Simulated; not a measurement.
# YS, PBE: a self-consistent calculation at fixed positions

Program: an electronic-structure code (development build), plane waves with its own PAW datasets. The cell is a known structure type with other elements put in, then strained and with its atoms displaced. It was generated, and needn't be a real material.

## Input

Lengths are in Å, energies in eV and positions fractional. Keys for the starting density, mixing and convergence are left out.

```yaml
crystal:
  lattice:
    - [-0.079773, 2.740343, 2.815774]
    - [2.687415, 0.022911, 2.713089]
    - [2.694962, 2.645205, 0.015364]
  atoms:
    - { symbol: "Y", position: [0.968429, 0.037668, 0.963893] }
    - { symbol: S, position: [0.508804, 0.551649, 0.481681] }
kpoints:
  mp_grid: { grid: [6, 6, 6], shift: [0.5, 0.5, 0.5] }
magnetization:
  spin_polarized: false
scf:
  occupations: { method: fermi_dirac }
  lower_state_search: "off"
hamiltonian:
  pseudopotentials: { kind: paw }
  xc: pbe
basis:
  ecutwfc: 420
```

## Result

- Free energy: -4754.5242 eV per cell, -2377.2621 eV per atom (its zero depends on the PAW datasets)
- Energy extrapolated to zero smearing: -4754.5101 eV per cell
- Valence electrons: 17
- k-points at the start of the run: 108
- Spin: not polarised

Electrons near each atom are the smooth valence density's integral over a sphere (radii in Å: Y 1.40, S 1.32). The spheres may overlap, only waves up to 11 Å⁻¹ are summed, and the values aren't ionic charges.

| Atom | Electrons |
|---|---|
| Y 1 | 9.07 |
| S 2 | 5.59 |

Long-wave Fourier components of the smooth valence density, as its integral over the cell times exp(-iG·r), in electrons:

| h k l | d, Å | Re | Im |
|---|---|---|---|
| 1 0 0 | 3.250 | 2.62 | 1.33 |
| 1 1 1 | 3.127 | 2.67 | 1.82 |
| 0 0 1 | 3.101 | 2.52 | 0.92 |
| 0 1 0 | 3.092 | 2.64 | -0.38 |
| 1 1 0 | 2.754 | 6.86 | -1.02 |
| 0 1 1 | 2.729 | 6.87 | -0.51 |
| 1 0 1 | 2.679 | 6.27 | 2.01 |
| 1 0 -1 | 1.969 | 3.48 | -0.21 |
| 2 1 1 | 1.963 | 3.22 | 0.76 |
| 1 -1 0 | 1.937 | 3.05 | 1.28 |
| 1 2 1 | 1.909 | 3.09 | -0.50 |
| 1 1 2 | 1.888 | 2.87 | 0.89 |
| 0 1 -1 | 1.880 | 2.73 | -1.34 |
| 2 1 0 | 1.694 | 1.69 | 0.39 |

This state isn't known to be the ground state.
